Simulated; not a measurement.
# F4Y2H2, r2SCAN: a self-consistent calculation at fixed positions

Program: an electronic-structure code (development build), plane waves with its own PAW datasets. The cell is a known structure type with other elements put in, at an estimated volume. It was generated, and needn't be a real material.

## Input

Lengths are in Å, energies in eV and positions fractional. Keys for the starting density, mixing and convergence are left out.

```yaml
crystal:
  lattice:
    - [6.197502, 0.0, 0.0]
    - [0.0, 3.779737, 0.0]
    - [-1.49004, 0.0, 4.254876]
  atoms:
    - { symbol: F, position: [0.571, 0.75, 0.755] }
    - { symbol: F, position: [0.429, 0.25, 0.245] }
    - { symbol: "Y", position: [0.1918, 0.75, 0.331] }
    - { symbol: "Y", position: [0.8082, 0.25, 0.669] }
    - { symbol: F, position: [0.058, 0.75, 0.771] }
    - { symbol: F, position: [0.942, 0.25, 0.229] }
    - { symbol: H, position: [0.582, 0.75, 0.988] }
    - { symbol: H, position: [0.418, 0.25, 0.012] }
kpoints:
  mp_grid: { grid: [3, 5, 4], shift: [0.5, 0.0, 0.5] }
magnetization:
  spin_polarized: false
scf:
  occupations: { method: gaussian, width: 0.112 }
  lower_state_search: "off"
hamiltonian:
  pseudopotentials: { kind: paw }
  xc: r2scan
basis:
  ecutwfc: 500
```

## Result

- Free energy: -10993.8627 eV per cell, -1374.2328 eV per atom (its zero depends on the PAW datasets)
- Energy extrapolated to zero smearing: -10993.8596 eV per cell
- Valence electrons: 52
- k-points at the start of the run: 18
- Spin: not polarised

Electrons near each atom are the smooth valence density's integral over a sphere (radii in Å: F 0.96, Y 1.40, H 0.66). The spheres may overlap, only waves up to 11 Å⁻¹ are summed, and the values aren't ionic charges.

| Atom | Electrons |
|---|---|
| F 1 | 6.85 |
| F 2 | 6.85 |
| Y 3 | 8.81 |
| Y 4 | 8.81 |
| F 5 | 6.77 |
| F 6 | 6.77 |
| H 7 | 0.87 |
| H 8 | 0.87 |

Long-wave Fourier components of the smooth valence density, as its integral over the cell times exp(-iG·r), in electrons:

| h k l | d, Å | Re | Im |
|---|---|---|---|
| 1 0 0 | 5.849 | 5.07 | 0.00 |
| 0 0 1 | 4.255 | -3.67 | 0.00 |
| 1 0 -1 | 4.156 | 9.61 | 0.00 |
| 1 1 0 | 3.175 | 8.71 | 0.00 |
| 1 -1 0 | 3.175 | -8.71 | 0.00 |
| 1 0 1 | 3.001 | -10.8 | 0.00 |
| 2 0 0 | 2.925 | 7.50 | 0.00 |
| 2 0 -1 | 2.898 | -3.85 | 0.00 |
| 0 1 1 | 2.826 | -12.2 | 0.00 |
| 0 1 -1 | 2.826 | 12.2 | 0.00 |
| 1 1 -1 | 2.796 | -7.05 | 0.00 |
| 1 -1 -1 | 2.796 | 7.05 | 0.00 |
| 1 1 1 | 2.350 | -1.38 | 0.00 |
| 1 -1 1 | 2.350 | 1.38 | 0.00 |

This state isn't known to be the ground state.
